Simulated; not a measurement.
# Sb2Eu2Ag2, r2SCAN +U: a self-consistent calculation at fixed positions

Program: an electronic-structure code (development build), plane waves with its own PAW datasets. The cell is strained, with displaced atoms. It was generated, and needn't be a real material.

## Input

Lengths are in Å, energies in eV and positions fractional. Keys for the starting density, mixing and convergence are left out.

```yaml
crystal:
  lattice:
    - [2.304487, 4.120354, -0.116611]
    - [-2.466962, 4.214159, -0.174348]
    - [0.100575, -0.292623, 8.148768]
  atoms:
    - { symbol: Sb, position: [0.310398, 0.359879, 0.251766] }
    - { symbol: Sb, position: [0.667352, 0.674968, 0.760004] }
    - { symbol: Eu, position: [0.997253, 0.998282, 0.993817] }
    - { symbol: Eu, position: [0.004994, 0.985703, 0.500152] }
    - { symbol: Ag, position: [0.322595, 0.343082, 0.746857] }
    - { symbol: Ag, position: [0.685857, 0.666084, 0.251884] }
kpoints:
  mp_grid: { grid: [5, 4, 3], shift: [0.0, 0.5, 0.0] }
magnetization:
  spin_polarized: false
scf:
  occupations: { method: fermi_dirac }
hamiltonian:
  pseudopotentials: { kind: paw }
  xc: r2scan
  hubbard:
    projectors: all-electron-ortho-atomic
    sites: [{ species: Eu, l: f, u_eff: 4.31 }]
basis:
  ecutwfc: 500
```

## Result

- Free energy: -45754.1843 eV per cell, -7625.6974 eV per atom (its zero depends on the PAW datasets)
- Energy extrapolated to zero smearing: -45754.0417 eV per cell
- Valence electrons: 102
- k-points at the start of the run: 30
- Spin: not polarised

Electrons near each atom are the smooth valence density's integral over a sphere (radii in Å: Sb 1.40, Eu 1.40, Ag 1.40). The spheres may overlap, only waves up to 11 Å⁻¹ are summed, and the values aren't ionic charges.

| Atom | Electrons |
|---|---|
| Sb 1 | 13.24 |
| Sb 2 | 13.23 |
| Eu 3 | 14.60 |
| Eu 4 | 14.60 |
| Ag 5 | 18.15 |
| Ag 6 | 18.17 |

Eigenvalues of the Hubbard occupation matrices (for one spin):

- Eu 3 4f: 0.00 0.00 0.00 0.20 1.00 1.00 1.00
- Eu 4 4f: 0.00 0.00 0.00 0.20 1.00 1.00 1.00

Long-wave Fourier components of the smooth valence density, as its integral over the cell times exp(-iG·r), in electrons:

| h k l | d, Å | Re | Im |
|---|---|---|---|
| 0 0 1 | 8.132 | 0.14 | 0.58 |
| 0 1 0 | 4.205 | -4.12 | 3.06 |
| 1 1 0 | 4.157 | -4.14 | 2.45 |
| 1 0 0 | 4.070 | 1.74 | -0.51 |
| 0 0 2 | 4.066 | -28.2 | 2.30 |
| 0 1 -1 | 3.822 | -7.08 | -1.84 |
| 1 1 -1 | 3.811 | 6.06 | -2.22 |
| 1 0 -1 | 3.662 | -7.51 | 2.85 |
| 0 1 1 | 3.654 | 7.18 | 1.52 |
| 1 0 1 | 3.618 | 7.32 | -0.23 |
| 1 1 1 | 3.601 | -6.17 | -0.01 |
| 1 1 -2 | 3.014 | 40.8 | -0.46 |
| 0 1 -2 | 3.007 | 43.6 | -0.64 |
| 1 0 -2 | 2.899 | 37.6 | -0.03 |

This state isn't known to be the ground state.
